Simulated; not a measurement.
# CuCd2P2O8, a composed functional +U: a self-consistent calculation at fixed positions

Program: an electronic-structure code (development build), plane waves with its own PAW datasets. The cell matches entry 2016837 of the Crystallography Open Database, at 1.032 times its volume per atom.

## Input

Lengths are in Å, energies in eV and positions fractional. Keys for the starting density, mixing and convergence are left out.

```yaml
crystal:
  lattice:
    - [4.84893754, 0.0, 0.0]
    - [1.93571462, 5.29646025, 0.0]
    - [0.43479959, 1.80226829, 6.53487862]
  atoms:
    - { symbol: Cu, position: [0.0, 0.0, 0.0] }
    - { symbol: Cd, position: [0.2932, 0.28014, 0.31066] }
    - { symbol: Cd, position: [0.7068, 0.71986, 0.68934] }
    - { symbol: P, position: [0.37203, 0.3199, 0.78682] }
    - { symbol: P, position: [0.62797, 0.6801, 0.21318] }
    - { symbol: O, position: [0.798, 0.3928, 0.3243] }
    - { symbol: O, position: [0.202, 0.6072, 0.6757] }
    - { symbol: O, position: [0.311, 0.6921, 0.1636] }
    - { symbol: O, position: [0.689, 0.3079, 0.8364] }
    - { symbol: O, position: [0.2297, 0.2256, 0.9932] }
    - { symbol: O, position: [0.7703, 0.7744, 0.0068] }
    - { symbol: O, position: [0.3801, 0.1346, 0.6523] }
    - { symbol: O, position: [0.6199, 0.8654, 0.3477] }
kpoints:
  mp_grid: { grid: [4, 4, 3], shift: [0.0, 0.5, 0.5] }
magnetization:
  spin_polarized: true
scf:
  occupations: { method: fermi_dirac }
hamiltonian:
  pseudopotentials: { kind: paw }
  xc:
    exchange: { pbe: { weight: 1.0, kappa: 1.068, mu: 0.1022 } }
    correlation: { lda: 1.0 }
  hubbard:
    projectors: all-electron-ortho-atomic
    sites: [{ species: Cu, l: d, u_eff: 4.82 }]
basis:
  ecutwfc: 420
```

## Result

- Free energy: -29055.8848 eV per cell, -2235.0681 eV per atom (its zero depends on the PAW datasets)
- Energy extrapolated to zero smearing: -29055.8846 eV per cell
- Valence electrons: 117
- k-points at the start of the run: 24
- Spin: collinear
- Total spin moment of the cell: about 1.0 μB

Electrons near each atom are the smooth valence density's integral over a sphere (radii in Å: Cu 1.40, Cd 1.40, P 1.39, O 0.95). The spheres may overlap, only waves up to 11 Å⁻¹ are summed, and the values aren't ionic charges. The spin moments are the program's own, from other spheres that don't overlap.

| Atom | Electrons | Spin moment, μB |
|---|---|---|
| Cu 1 | 18.84 | 0.65 |
| Cd 2 | 18.61 | 0.00 |
| Cd 3 | 18.61 | 0.00 |
| P 4 | 9.42 | 0.00 |
| P 5 | 9.42 | 0.00 |
| O 6 | 5.86 | 0.01 |
| O 7 | 5.86 | 0.01 |
| O 8 | 5.88 | 0.06 |
| O 9 | 5.88 | 0.06 |
| O 10 | 5.90 | 0.06 |
| O 11 | 5.90 | 0.06 |
| O 12 | 5.88 | 0.00 |
| O 13 | 5.88 | 0.00 |

Eigenvalues of the Hubbard occupation matrices (spin up; spin down):

- Cu 1 3d: 0.99 0.99 1.00 1.00 1.00; 0.39 0.98 1.00 1.00 1.00

Long-wave Fourier components of the smooth valence density, as the integral over the cell of the density times exp(-iG·r), in electrons:

| h k l | d, Å | Re | Im |
|---|---|---|---|
| 0 0 1 | 6.535 | 11.5 | 0.00 |
| 0 1 0 | 5.106 | 4.24 | 0.00 |
| 0 1 1 | 4.671 | 2.38 | 0.00 |
| 1 0 0 | 4.552 | -3.50 | 0.00 |
| 1 1 0 | 4.173 | -20.3 | 0.00 |
| 1 1 1 | 3.861 | 24.4 | 0.00 |
| 1 0 -1 | 3.793 | 37.6 | 0.00 |
| 1 0 1 | 3.680 | 2.96 | 0.00 |
| 0 1 -1 | 3.587 | 31.0 | 0.00 |
| 0 0 2 | 3.267 | -12.5 | 0.00 |
| 1 1 -1 | 3.251 | 23.8 | 0.00 |
| 0 1 2 | 3.160 | 51.7 | 0.00 |
| 1 -1 0 | 2.938 | 38.6 | 0.00 |
| 1 -1 -1 | 2.873 | 6.85 | 0.00 |

This state isn't known to be the ground state.
